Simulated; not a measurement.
# NCH5, r2SCAN: a self-consistent calculation at fixed positions

Program: an electronic-structure code (development build), plane waves with its own PAW datasets. The system is an isolated atom, molecule or cluster in a periodic box.

## Input

Lengths are in Å, energies in eV and positions fractional. Keys for the starting density, mixing and convergence are left out.

```yaml
crystal:
  lattice:
    - [12.188574, 0.0, 0.0]
    - [0.0, 12.548716, 0.0]
    - [0.0, 0.0, 13.378068]
  atoms:
    - { symbol: "N", position: [0.43477493, 0.499458768, 0.450383584] }
    - { symbol: C, position: [0.507926789, 0.490186447, 0.540152763] }
    - { symbol: H, position: [0.47917864, 0.460846007, 0.396117455] }
    - { symbol: H, position: [0.443012422, 0.5777029, 0.428246057] }
    - { symbol: H, position: [0.451153852, 0.472031325, 0.603882545] }
    - { symbol: H, position: [0.56522507, 0.4222971, 0.528448136] }
    - { symbol: H, position: [0.551345347, 0.560278084, 0.550494784] }
kpoints:
  mp_grid: { grid: [1, 1, 1], shift: [0.0, 0.0, 0.0] }
magnetization:
  spin_polarized: false
scf:
  occupations: { method: fixed }
  lower_state_search: "off"
hamiltonian:
  pseudopotentials: { kind: paw }
  xc: r2scan
basis:
  ecutwfc: 500
```

## Result

- Free energy: -717.0106 eV per cell, -102.4301 eV per atom (its zero depends on the PAW datasets)
- Valence electrons: 14
- k-points at the start of the run: 1
- Spin: not polarised

Electrons near each atom are the smooth valence density's integral over a sphere (radii in Å: N 1.02, C 1.06, H 0.66). The spheres may overlap, only waves up to 11 Å⁻¹ are summed, and the values aren't ionic charges.

| Atom | Electrons |
|---|---|
| N 1 | 5.41 |
| C 2 | 4.65 |
| H 3 | 0.96 |
| H 4 | 0.96 |
| H 5 | 0.85 |
| H 6 | 0.86 |
| H 7 | 0.96 |

Long-wave Fourier components of the smooth valence density, as its integral over the cell times exp(-iG·r), in electrons:

| h k l | d, Å | Re | Im |
|---|---|---|---|
| 0 0 1 | 13.378 | -12.8 | -0.46 |
| 0 1 0 | 12.549 | -13.3 | -0.35 |
| 1 0 0 | 12.189 | -12.9 | -1.95 |
| 0 1 1 | 9.152 | 12.3 | 0.76 |
| 0 1 -1 | 9.152 | 12.0 | -0.14 |
| 1 0 1 | 9.010 | 10.9 | 2.06 |
| 1 0 -1 | 9.010 | 12.6 | 1.40 |
| 1 1 0 | 8.743 | 12.4 | 2.25 |
| 1 -1 0 | 8.743 | 12.2 | 1.59 |
| 1 1 1 | 7.319 | -10.6 | -2.38 |
| 1 1 -1 | 7.319 | -12.0 | -1.62 |
| 1 -1 1 | 7.319 | -10.1 | -1.69 |
| 1 -1 -1 | 7.319 | -12.1 | -1.15 |
| 0 0 2 | 6.689 | 9.59 | 0.80 |

This state isn't known to be the ground state.
